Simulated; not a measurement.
# YAu2Si2, r2SCAN: a self-consistent calculation at fixed positions

Program: an electronic-structure code (development build), plane waves with its own PAW datasets. The cell is a known structure type with other elements put in, at an estimated volume. It was generated, and needn't be a real material.

## Input

Lengths are in Å, energies in eV and positions fractional. Keys for the starting density, mixing and convergence are left out.

```yaml
crystal:
  lattice:
    - [0.0, 4.294945, 0.0]
    - [4.294945, 0.0, 0.0]
    - [2.147472, 2.147472, -5.123739]
  atoms:
    - { symbol: "Y", position: [0.0, 0.0, 0.0] }
    - { symbol: Au, position: [0.75, 0.25, 0.5] }
    - { symbol: Au, position: [0.25, 0.75, 0.5] }
    - { symbol: Si, position: [0.375, 0.375, 0.25] }
    - { symbol: Si, position: [0.625, 0.625, 0.75] }
kpoints:
  mp_grid: { grid: [5, 5, 4], shift: [0.5, 0.5, 0.0] }
magnetization:
  spin_polarized: false
scf:
  occupations: { method: fermi_dirac, width: 0.12 }
  lower_state_search: "off"
hamiltonian:
  pseudopotentials: { kind: paw }
  xc: r2scan
basis:
  ecutwfc: 500
```

## Result

- Free energy: -31467.5581 eV per cell, -6293.5116 eV per atom (its zero depends on the PAW datasets)
- Energy extrapolated to zero smearing: -31467.5156 eV per cell
- Valence electrons: 57
- k-points at the start of the run: 33
- Spin: not polarised

Electrons near each atom are the smooth valence density's integral over a sphere (radii in Å: Y 1.40, Au 1.40, Si 1.40). The spheres may overlap, only waves up to 11 Å⁻¹ are summed, and the values aren't ionic charges.

| Atom | Electrons |
|---|---|
| Y 1 | 8.72 |
| Au 2 | 18.14 |
| Au 3 | 18.14 |
| Si 4 | 3.57 |
| Si 5 | 3.57 |

Long-wave Fourier components of the smooth valence density, as its integral over the cell times exp(-iG·r), in electrons:

| h k l | d, Å | Re | Im |
|---|---|---|---|
| 0 0 1 | 5.124 | -23.7 | 0.00 |
| 0 1 0 | 3.961 | 4.04 | 0.00 |
| 0 1 1 | 3.961 | 4.04 | 0.00 |
| 1 0 0 | 3.961 | 4.04 | 0.00 |
| 1 0 1 | 3.961 | 4.04 | 0.00 |
| 1 -1 0 | 3.037 | -16.4 | 0.00 |
| 1 1 1 | 3.037 | -16.3 | 0.00 |
| 0 1 2 | 2.673 | 5.44 | 0.00 |
| 0 1 -1 | 2.673 | 5.44 | 0.00 |
| 1 0 2 | 2.673 | 5.44 | 0.00 |
| 1 0 -1 | 2.673 | 5.44 | 0.00 |
| 1 -1 1 | 2.612 | 24.8 | 0.00 |
| 1 -1 -1 | 2.612 | 24.8 | 0.00 |
| 1 1 0 | 2.612 | 24.8 | 0.00 |

This state isn't known to be the ground state.
